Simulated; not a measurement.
# NGe2, PBE: a self-consistent calculation at fixed positions

Program: an electronic-structure code (development build), plane waves with its own PAW datasets. The cell is a known structure type with other elements put in, at an estimated volume. It was generated, and needn't be a real material.

## Input

Lengths are in Å, energies in eV and positions fractional. Keys for the starting density, mixing and convergence are left out.

```yaml
crystal:
  lattice:
    - [0.0, 2.800046, 2.800046]
    - [2.800046, 0.0, 2.800046]
    - [2.800046, 2.800046, 0.0]
  atoms:
    - { symbol: "N", position: [0.0, 0.0, 0.0] }
    - { symbol: Ge, position: [0.25, 0.25, 0.25] }
    - { symbol: Ge, position: [0.75, 0.75, 0.75] }
kpoints:
  mp_grid: { grid: [6, 6, 6], shift: [0.0, 0.0, 0.0] }
magnetization:
  spin_polarized: false
scf:
  occupations: { method: fermi_dirac }
  lower_state_search: "off"
hamiltonian:
  pseudopotentials: { kind: paw }
  xc: pbe
basis:
  ecutwfc: 420
```

## Result

- Free energy: -8970.1160 eV per cell, -2990.0387 eV per atom (its zero depends on the PAW datasets)
- Energy extrapolated to zero smearing: -8970.0649 eV per cell
- Valence electrons: 33
- k-points at the start of the run: 16
- Spin: not polarised

Electrons near each atom are the smooth valence density's integral over a sphere (radii in Å: N 1.02, Ge 1.40). The spheres may overlap, only waves up to 11 Å⁻¹ are summed, and the values aren't ionic charges.

| Atom | Electrons |
|---|---|
| N 1 | 4.53 |
| Ge 2 | 12.77 |
| Ge 3 | 12.77 |

Long-wave Fourier components of the smooth valence density, as its integral over the cell times exp(-iG·r), in electrons:

| h k l | d, Å | Re | Im |
|---|---|---|---|
| 0 0 1 | 3.233 | 3.55 | 0.00 |
| 0 1 0 | 3.233 | 3.55 | 0.00 |
| 1 0 0 | 3.233 | 3.55 | 0.00 |
| 1 1 1 | 3.233 | 3.55 | 0.00 |
| 0 1 1 | 2.800 | -15.3 | 0.00 |
| 1 0 1 | 2.800 | -15.3 | 0.00 |
| 1 1 0 | 2.800 | -15.3 | 0.00 |
| 0 1 -1 | 1.980 | 16.4 | 0.00 |
| 1 0 -1 | 1.980 | 16.4 | 0.00 |
| 1 1 2 | 1.980 | 16.4 | 0.00 |
| 1 2 1 | 1.980 | 16.4 | 0.00 |
| 1 -1 0 | 1.980 | 16.4 | 0.00 |
| 2 1 1 | 1.980 | 16.4 | 0.00 |
| 0 1 2 | 1.688 | 1.35 | 0.00 |

This state isn't known to be the ground state.
